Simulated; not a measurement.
# Cu2Si2Sm2, PBE: a self-consistent calculation at fixed positions

Program: an electronic-structure code (development build), plane waves with its own PAW datasets. The cell matches entry 1542216 of the Crystallography Open Database, at 1.005 times its volume per atom.

## Input

Lengths are in Å, energies in eV and positions fractional. Keys for the starting density, mixing and convergence are left out.

```yaml
crystal:
  lattice:
    - [4.191348, 0.0, 0.0]
    - [-2.095674, 3.629818, 0.0]
    - [0.0, 0.0, 7.680633]
  atoms:
    - { symbol: Cu, position: [0.3333, 0.6667, 0.25] }
    - { symbol: Cu, position: [0.6666, 0.3333, 0.75] }
    - { symbol: Si, position: [0.3333, 0.6667, 0.75] }
    - { symbol: Si, position: [0.6666, 0.3333, 0.25] }
    - { symbol: Sm, position: [0.0, 0.0, 0.0] }
    - { symbol: Sm, position: [0.0, 0.0, 0.5] }
kpoints:
  mp_grid: { grid: [5, 5, 3], shift: [0.0, 0.0, 0.5] }
magnetization:
  spin_polarized: false
scf:
  occupations: { method: fermi_dirac }
  lower_state_search: "off"
hamiltonian:
  pseudopotentials: { kind: paw }
  xc: pbe
basis:
  ecutwfc: 420
```

## Result

- Free energy: -31005.6063 eV per cell, -5167.6011 eV per atom (its zero depends on the PAW datasets)
- Energy extrapolated to zero smearing: -31004.8179 eV per cell
- Valence electrons: 78
- k-points at the start of the run: 18
- Spin: not polarised

Electrons near each atom are the smooth valence density's integral over a sphere (radii in Å: Cu 1.40, Si 1.40, Sm 1.40). The spheres may overlap, only waves up to 11 Å⁻¹ are summed, and the values aren't ionic charges.

| Atom | Electrons |
|---|---|
| Cu 1 | 18.73 |
| Cu 2 | 18.73 |
| Si 3 | 3.42 |
| Si 4 | 3.42 |
| Sm 5 | 13.70 |
| Sm 6 | 13.70 |

Long-wave Fourier components of the smooth valence density, as its integral over the cell times exp(-iG·r), in electrons:

| h k l | d, Å | Re | Im |
|---|---|---|---|
| 0 0 2 | 3.840 | -14.5 | 0.00 |
| 0 1 0 | 3.630 | 2.93 | 0.00 |
| 1 0 0 | 3.630 | 2.92 | -0.01 |
| 1 -1 0 | 3.630 | 2.92 | -0.01 |
| 0 1 1 | 3.282 | 23.8 | 0.00 |
| 0 1 -1 | 3.282 | -23.8 | 0.00 |
| 1 0 1 | 3.282 | -23.8 | -0.01 |
| 1 0 -1 | 3.282 | 23.8 | 0.01 |
| 1 -1 1 | 3.282 | 23.8 | 0.01 |
| 1 -1 -1 | 3.282 | -23.8 | -0.01 |
| 0 1 2 | 2.638 | 29.4 | 0.00 |
| 0 1 -2 | 2.638 | 29.4 | 0.00 |
| 1 0 2 | 2.638 | 29.4 | 0.00 |
| 1 0 -2 | 2.638 | 29.4 | 0.00 |

This state isn't known to be the ground state.
